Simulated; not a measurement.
# Ba2CaMoS6, BLYP: a self-consistent calculation at fixed positions

Program: an electronic-structure code (development build), plane waves with its own PAW datasets. The cell is a known structure type with other elements put in, at an estimated volume. It was generated, and needn't be a real material.

## Input

Lengths are in Å, energies in eV and positions fractional. Keys for the starting density, mixing and convergence are left out.

```yaml
crystal:
  lattice:
    - [0.0, 4.854242, 4.854242]
    - [4.854242, 0.0, 4.854242]
    - [4.854242, 4.854242, 0.0]
  atoms:
    - { symbol: Ba, position: [0.25, 0.25, 0.25] }
    - { symbol: Ba, position: [0.75, 0.75, 0.75] }
    - { symbol: Ca, position: [0.0, 0.0, 0.0] }
    - { symbol: Mo, position: [0.5, 0.5, 0.5] }
    - { symbol: S, position: [0.72814, 0.27186, 0.27186] }
    - { symbol: S, position: [0.27186, 0.72814, 0.27186] }
    - { symbol: S, position: [0.27186, 0.72814, 0.72814] }
    - { symbol: S, position: [0.72814, 0.27186, 0.72814] }
    - { symbol: S, position: [0.27186, 0.27186, 0.72814] }
    - { symbol: S, position: [0.72814, 0.72814, 0.27186] }
kpoints:
  mp_grid: { grid: [3, 3, 3], shift: [0.0, 0.0, 0.0] }
magnetization:
  spin_polarized: false
scf:
  occupations: { method: fermi_dirac }
  lower_state_search: "off"
hamiltonian:
  pseudopotentials: { kind: paw }
  xc: blyp
basis:
  ecutwfc: 420
```

## Result

- Free energy: -24179.6505 eV per cell, -2417.9650 eV per atom (its zero depends on the PAW datasets)
- Energy extrapolated to zero smearing: -24179.5904 eV per cell
- Valence electrons: 80
- k-points at the start of the run: 4
- Spin: not polarised

Electrons near each atom are the smooth valence density's integral over a sphere (radii in Å: Ba 1.40, Ca 1.40, Mo 1.40, S 1.32). The spheres may overlap, only waves up to 11 Å⁻¹ are summed, and the values aren't ionic charges.

| Atom | Electrons |
|---|---|
| Ba 1 | 7.31 |
| Ba 2 | 7.31 |
| Ca 3 | 8.72 |
| Mo 4 | 13.52 |
| S 5 | 5.56 |
| S 6 | 5.56 |
| S 7 | 5.56 |
| S 8 | 5.56 |
| S 9 | 5.56 |
| S 10 | 5.56 |

Long-wave Fourier components of the smooth valence density, as its integral over the cell times exp(-iG·r), in electrons:

| h k l | d, Å | Re | Im |
|---|---|---|---|
| 0 0 1 | 5.605 | -7.25 | 0.00 |
| 0 1 0 | 5.605 | -7.25 | 0.00 |
| 1 0 0 | 5.605 | -7.25 | 0.00 |
| 1 1 1 | 5.605 | -7.25 | 0.00 |
| 0 1 1 | 4.854 | 15.3 | 0.00 |
| 1 0 1 | 4.854 | 15.3 | 0.00 |
| 1 1 0 | 4.854 | 15.3 | 0.00 |
| 0 1 -1 | 3.433 | 17.2 | 0.00 |
| 1 0 -1 | 3.433 | 17.2 | 0.00 |
| 1 1 2 | 3.433 | 17.2 | 0.00 |
| 1 2 1 | 3.433 | 17.2 | 0.00 |
| 1 -1 0 | 3.433 | 17.2 | 0.00 |
| 2 1 1 | 3.433 | 17.2 | 0.00 |
| 0 1 2 | 2.927 | -1.27 | 0.00 |

This state isn't known to be the ground state.
